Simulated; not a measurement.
# Ba2Hg2Ge2Se8, a composed functional: a self-consistent calculation at fixed positions

Program: an electronic-structure code (development build), plane waves with its own PAW datasets. The cell is strained, with displaced atoms. It was generated, and needn't be a real material.

## Input

Lengths are in Å, energies in eV and positions fractional. Keys for the starting density, mixing and convergence are left out.

```yaml
crystal:
  lattice:
    - [-11.08926, 0.099103, -0.463216]
    - [0.186133, -5.559512, 3.343671]
    - [0.088985, 5.550706, 3.329136]
  atoms:
    - { symbol: Ba, position: [0.002429, 0.979284, 0.988549] }
    - { symbol: Ba, position: [0.50672, 0.991143, 0.993342] }
    - { symbol: Hg, position: [0.755066, 0.597568, 0.270754] }
    - { symbol: Hg, position: [0.249331, 0.267919, 0.604704] }
    - { symbol: Ge, position: [0.742287, 0.250353, 0.679286] }
    - { symbol: Ge, position: [0.249742, 0.699888, 0.268999] }
    - { symbol: Se, position: [0.426576, 0.926314, 0.471225] }
    - { symbol: Se, position: [0.584392, 0.488091, 0.937903] }
    - { symbol: Se, position: [0.076062, 0.93627, 0.469127] }
    - { symbol: Se, position: [0.920773, 0.449139, 0.904989] }
    - { symbol: Se, position: [0.75956, 0.912879, 0.725476] }
    - { symbol: Se, position: [0.246452, 0.67401, 0.868843] }
    - { symbol: Se, position: [0.739424, 0.192009, 0.311549] }
    - { symbol: Se, position: [0.245324, 0.313689, 0.180559] }
kpoints:
  mp_grid: { grid: [2, 3, 3], shift: [0.5, 0.0, 0.0] }
magnetization:
  spin_polarized: false
scf:
  occupations: { method: fermi_dirac }
  lower_state_search: "off"
hamiltonian:
  pseudopotentials: { kind: paw }
  xc: { exchange: { rpw86: 0.2, slater: 0.8 }, correlation: lyp }
basis:
  ecutwfc: 420
```

## Result

- Free energy: -89990.0222 eV per cell, -6427.8587 eV per atom (its zero depends on the PAW datasets)
- Energy extrapolated to zero smearing: -89990.0217 eV per cell
- Valence electrons: 216
- k-points at the start of the run: 9
- Spin: not polarised

Electrons near each atom are the smooth valence density's integral over a sphere (radii in Å: Ba 1.40, Hg 1.40, Ge 1.40, Se 1.40). The spheres may overlap, only waves up to 11 Å⁻¹ are summed, and the values aren't ionic charges.

| Atom | Electrons |
|---|---|
| Ba 1 | 7.34 |
| Ba 2 | 7.33 |
| Hg 3 | 18.53 |
| Hg 4 | 18.64 |
| Ge 5 | 13.22 |
| Ge 6 | 13.06 |
| Se 7 | 14.99 |
| Se 8 | 14.96 |
| Se 9 | 14.96 |
| Se 10 | 14.99 |
| Se 11 | 15.05 |
| Se 12 | 15.11 |
| Se 13 | 15.13 |
| Se 14 | 15.05 |

Long-wave Fourier components of the smooth valence density, as its integral over the cell times exp(-iG·r), in electrons:

| h k l | d, Å | Re | Im |
|---|---|---|---|
| 1 0 0 | 11.059 | 0.91 | 1.36 |
| 0 1 0 | 5.713 | -2.67 | -6.52 |
| 0 0 1 | 5.705 | -3.47 | -0.32 |
| 0 1 -1 | 5.554 | -49.5 | 0.90 |
| 2 0 0 | 5.530 | -69.6 | -3.43 |
| 1 -1 0 | 5.250 | -9.87 | -2.97 |
| 1 0 -1 | 5.204 | 7.61 | 6.36 |
| 1 -1 1 | 4.999 | -18.0 | 2.89 |
| 1 0 1 | 4.947 | -7.79 | 11.9 |
| 1 1 -1 | 4.929 | 17.4 | 0.48 |
| 1 1 0 | 4.918 | 10.1 | -5.24 |
| 2 -1 0 | 4.143 | 26.9 | -17.0 |
| 2 0 -1 | 4.100 | 23.4 | -14.0 |
| 2 -1 1 | 3.954 | -14.1 | -2.12 |

This state isn't known to be the ground state.
